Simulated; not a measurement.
# ZrF6Cs2, PBEsol: a self-consistent calculation at fixed positions

Program: an electronic-structure code (development build), plane waves with its own PAW datasets. The cell is a slab in vacuum. It was generated, and needn't be a real material.

## Input

Lengths are in Å, energies in eV and positions fractional. Keys for the starting density, mixing and convergence are left out.

```yaml
crystal:
  lattice:
    - [6.497071, 0.0, 0.0]
    - [-0.069558, 4.999956, 0.0]
    - [0.0, 0.0, 19.22406409]
  atoms:
    - { symbol: Zr, position: [0.117909, 0.983541, 0.42706518] }
    - { symbol: F, position: [0.878522, 0.201563, 0.47953953] }
    - { symbol: F, position: [0.358758, 0.157494, 0.47074908] }
    - { symbol: F, position: [0.613352, 0.142841, 0.62356606] }
    - { symbol: F, position: [0.374405, 0.818881, 0.38611809] }
    - { symbol: F, position: [0.13958, 0.741909, 0.5194051] }
    - { symbol: F, position: [0.87467, 0.810141, 0.37643395] }
    - { symbol: Cs, position: [0.646806, 0.670691, 0.52195203] }
    - { symbol: Cs, position: [0.131483, 0.272355, 0.621112] }
kpoints:
  mp_grid: { grid: [3, 4, 1], shift: [0.5, 0.0, 0.0] }
magnetization:
  spin_polarized: false
scf:
  occupations: { method: fermi_dirac }
hamiltonian:
  pseudopotentials: { kind: paw }
  xc: pbesol
basis:
  ecutwfc: 420
efield:
  axis: 3
  dipole_correction: true
```

## Result

- Free energy: -20112.7168 eV per cell, -2234.7463 eV per atom (its zero depends on the PAW datasets)
- Energy extrapolated to zero smearing: -20112.7168 eV per cell
- Valence electrons: 72
- k-points at the start of the run: 7
- Spin: not polarised

Electrons near each atom are the smooth valence density's integral over a sphere (radii in Å: Zr 1.40, F 0.96, Cs 1.40). The spheres may overlap, only waves up to 11 Å⁻¹ are summed, and the values aren't ionic charges.

| Atom | Electrons |
|---|---|
| Zr 1 | 10.14 |
| F 2 | 6.66 |
| F 3 | 6.70 |
| F 4 | 6.61 |
| F 5 | 6.67 |
| F 6 | 6.65 |
| F 7 | 6.66 |
| Cs 8 | 6.69 |
| Cs 9 | 6.67 |

Long-wave Fourier components of the smooth valence density, as its integral over the cell times exp(-iG·r), in electrons:

| h k l | d, Å | Re | Im |
|---|---|---|---|
| 0 0 1 | 19.224 | -61.4 | -3.87 |
| 0 0 2 | 9.612 | 35.6 | 7.76 |
| 1 0 0 | 6.496 | 6.94 | -6.95 |
| 0 0 3 | 6.408 | -9.00 | -10.6 |
| 1 0 1 | 6.154 | -9.21 | 2.69 |
| 1 0 -1 | 6.154 | -3.46 | 10.2 |
| 1 0 2 | 5.382 | 10.3 | 0.86 |
| 1 0 -2 | 5.382 | -0.49 | -11.0 |
| 0 1 0 | 5.000 | 19.5 | 1.91 |
| 0 1 1 | 4.839 | -3.21 | -7.70 |
| 0 1 -1 | 4.839 | -29.1 | 4.36 |
| 0 0 4 | 4.806 | -5.99 | 10.9 |
| 1 0 3 | 4.562 | -10.3 | -2.55 |
| 1 0 -3 | 4.562 | 3.39 | 8.69 |

This state isn't known to be the ground state.
